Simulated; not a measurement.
# Ir2Nb2, r2SCAN: a self-consistent calculation at fixed positions

Program: an electronic-structure code (development build), plane waves with its own PAW datasets. The cell is a known structure type with other elements put in, at an estimated volume. It was generated, and needn't be a real material.

## Input

Lengths are in Å, energies in eV and positions fractional. Keys for the starting density, mixing and convergence are left out.

```yaml
crystal:
  lattice:
    - [4.452338, 0.0, 0.0]
    - [0.0, 2.766501, 0.0]
    - [0.0, 0.0, 4.829314]
  atoms:
    - { symbol: Ir, position: [0.25, 0.5, 0.667] }
    - { symbol: Ir, position: [0.75, 0.5, 0.333] }
    - { symbol: Nb, position: [0.25, 0.0, 0.167] }
    - { symbol: Nb, position: [0.75, 0.0, 0.833] }
kpoints:
  mp_grid: { grid: [4, 6, 4], shift: [0.0, 0.5, 0.5] }
magnetization:
  spin_polarized: false
scf:
  occupations: { method: fermi_dirac, width: 0.0736 }
  lower_state_search: "off"
hamiltonian:
  pseudopotentials: { kind: paw }
  xc: r2scan
basis:
  ecutwfc: 500
```

## Result

- Free energy: -33026.5408 eV per cell, -8256.6352 eV per atom (its zero depends on the PAW datasets)
- Energy extrapolated to zero smearing: -33026.5067 eV per cell
- Valence electrons: 60
- k-points at the start of the run: 18
- Spin: not polarised

Electrons near each atom are the smooth valence density's integral over a sphere (radii in Å: Ir 1.40, Nb 1.40). The spheres may overlap, only waves up to 11 Å⁻¹ are summed, and the values aren't ionic charges.

| Atom | Electrons |
|---|---|
| Ir 1 | 16.36 |
| Ir 2 | 16.36 |
| Nb 3 | 11.73 |
| Nb 4 | 11.73 |

Long-wave Fourier components of the smooth valence density, as its integral over the cell times exp(-iG·r), in electrons:

| h k l | d, Å | Re | Im |
|---|---|---|---|
| 0 0 1 | 4.829 | -3.77 | 0.00 |
| 1 0 1 | 3.273 | 5.83 | 0.00 |
| 1 0 -1 | 3.273 | -5.83 | 0.00 |
| 0 1 0 | 2.767 | -6.06 | 0.00 |
| 0 0 2 | 2.415 | -13.1 | 0.00 |
| 0 1 1 | 2.401 | 12.6 | 0.00 |
| 0 1 -1 | 2.401 | 12.6 | 0.00 |
| 2 0 0 | 2.226 | -22.5 | 0.00 |
| 1 0 2 | 2.123 | -18.0 | 0.00 |
| 1 0 -2 | 2.123 | 18.0 | 0.00 |
| 1 1 1 | 2.113 | -17.9 | 0.00 |
| 1 1 -1 | 2.113 | 17.9 | 0.00 |
| 1 -1 1 | 2.113 | -17.9 | 0.00 |
| 1 -1 -1 | 2.113 | 17.9 | 0.00 |

This state isn't known to be the ground state.
